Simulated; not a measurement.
# RbClO4, PBEsol: a self-consistent calculation at fixed positions

Program: an electronic-structure code (development build), plane waves with its own PAW datasets. The cell matches entry 1010571 of the Crystallography Open Database, at 1.012 times its volume per atom.

## Input

Lengths are in Å, energies in eV and positions fractional. Keys for the starting density, mixing and convergence are left out.

```yaml
crystal:
  lattice:
    - [0.0, 3.84069, 3.84069]
    - [3.84069, 0.0, 3.84069]
    - [3.84069, 3.84069, 0.0]
  atoms:
    - { symbol: Rb, position: [0.5, 0.5, 0.5] }
    - { symbol: Cl, position: [0.0, 0.0, 0.0] }
    - { symbol: O, position: [0.127, 0.127, 0.127] }
    - { symbol: O, position: [0.619, 0.127, 0.127] }
    - { symbol: O, position: [0.127, 0.127, 0.619] }
    - { symbol: O, position: [0.127, 0.619, 0.127] }
kpoints:
  mp_grid: { grid: [4, 4, 4], shift: [0.0, 0.0, 0.0] }
magnetization:
  spin_polarized: false
scf:
  occupations: { method: fermi_dirac }
  lower_state_search: "off"
hamiltonian:
  pseudopotentials: { kind: paw }
  xc: pbesol
basis:
  ecutwfc: 420
```

## Result

- Free energy: -6512.1815 eV per cell, -1085.3636 eV per atom (its zero depends on the PAW datasets)
- Energy extrapolated to zero smearing: -6512.1809 eV per cell
- Valence electrons: 40
- k-points at the start of the run: 8
- Spin: not polarised

Electrons near each atom are the smooth valence density's integral over a sphere (radii in Å: Rb 1.40, Cl 1.28, O 0.95). The spheres may overlap, only waves up to 11 Å⁻¹ are summed, and the values aren't ionic charges.

| Atom | Electrons |
|---|---|
| Rb 1 | 7.44 |
| Cl 2 | 7.47 |
| O 3 | 5.51 |
| O 4 | 5.51 |
| O 5 | 5.51 |
| O 6 | 5.51 |

Long-wave Fourier components of the smooth valence density, as its integral over the cell times exp(-iG·r), in electrons:

| h k l | d, Å | Re | Im |
|---|---|---|---|
| 0 0 1 | 4.435 | 5.69 | -7.67 |
| 0 1 0 | 4.435 | 5.69 | -7.67 |
| 1 0 0 | 4.435 | 5.69 | -7.67 |
| 1 1 1 | 4.435 | 5.69 | 7.67 |
| 0 1 1 | 3.841 | 9.07 | 0.00 |
| 1 0 1 | 3.841 | 9.07 | 0.00 |
| 1 1 0 | 3.841 | 9.07 | 0.00 |
| 0 1 -1 | 2.716 | 6.01 | 0.00 |
| 1 0 -1 | 2.716 | 6.01 | 0.00 |
| 1 1 2 | 2.716 | 6.01 | 0.00 |
| 1 2 1 | 2.716 | 6.01 | 0.00 |
| 1 -1 0 | 2.716 | 6.01 | 0.00 |
| 2 1 1 | 2.716 | 6.01 | 0.00 |
| 0 1 2 | 2.316 | -5.85 | -5.01 |

This state isn't known to be the ground state.
